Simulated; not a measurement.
# Nb6P2, PBE: a self-consistent calculation at fixed positions

Program: an electronic-structure code (development build), plane waves with its own PAW datasets. The cell is a known structure type with other elements put in, then strained and with its atoms displaced. It was generated, and needn't be a real material.

## Input

Lengths are in Å, energies in eV and positions fractional. Keys for the starting density, mixing and convergence are left out.

```yaml
crystal:
  lattice:
    - [2.320867, 4.072331, 0.008465]
    - [-2.319009, 4.071259, -0.032322]
    - [0.072388, -0.024446, 8.557824]
  atoms:
    - { symbol: Nb, position: [0.010624, 0.990974, 0.234776] }
    - { symbol: Nb, position: [0.957898, 0.008641, 0.748527] }
    - { symbol: Nb, position: [0.347346, 0.318193, 0.587068] }
    - { symbol: Nb, position: [0.675224, 0.62344, 0.09583] }
    - { symbol: Nb, position: [0.401775, 0.299007, 0.922803] }
    - { symbol: Nb, position: [0.723087, 0.652276, 0.440012] }
    - { symbol: P, position: [0.346877, 0.331119, 0.261986] }
    - { symbol: P, position: [0.676857, 0.678359, 0.759188] }
kpoints:
  mp_grid: { grid: [5, 5, 2], shift: [0.5, 0.0, 0.5] }
magnetization:
  spin_polarized: false
scf:
  occupations: { method: fermi_dirac }
  lower_state_search: "off"
hamiltonian:
  pseudopotentials: { kind: paw }
  xc: pbe
basis:
  ecutwfc: 420
```

## Result

- Free energy: -28824.2357 eV per cell, -3603.0295 eV per atom (its zero depends on the PAW datasets)
- Energy extrapolated to zero smearing: -28824.1040 eV per cell
- Valence electrons: 88
- k-points at the start of the run: 25
- Spin: not polarised

Electrons near each atom are the smooth valence density's integral over a sphere (radii in Å: Nb 1.40, P 1.39). The spheres may overlap, only waves up to 11 Å⁻¹ are summed, and the values aren't ionic charges.

| Atom | Electrons |
|---|---|
| Nb 1 | 11.22 |
| Nb 2 | 11.32 |
| Nb 3 | 11.28 |
| Nb 4 | 11.26 |
| Nb 5 | 11.26 |
| Nb 6 | 11.20 |
| P 7 | 4.54 |
| P 8 | 4.61 |

Long-wave Fourier components of the smooth valence density, as its integral over the cell times exp(-iG·r), in electrons:

| h k l | d, Å | Re | Im |
|---|---|---|---|
| 0 0 1 | 8.557 | 0.05 | 0.68 |
| 0 0 2 | 4.278 | -4.77 | -4.06 |
| 1 1 0 | 4.072 | -1.51 | 3.56 |
| 1 0 0 | 4.032 | -3.26 | 6.28 |
| 0 1 0 | 4.030 | -2.64 | -3.01 |
| 1 1 -1 | 3.685 | 17.2 | -0.15 |
| 0 1 -1 | 3.671 | -8.78 | -4.07 |
| 1 1 1 | 3.668 | -6.10 | -0.91 |
| 1 0 1 | 3.664 | 2.86 | -2.62 |
| 1 0 -1 | 3.630 | -8.75 | 3.17 |
| 0 1 1 | 3.621 | 10.8 | 0.62 |
| 0 1 -2 | 2.960 | -19.1 | -1.78 |
| 1 1 -2 | 2.958 | -15.0 | 0.64 |
| 1 0 2 | 2.952 | -18.4 | 0.06 |

This state isn't known to be the ground state.
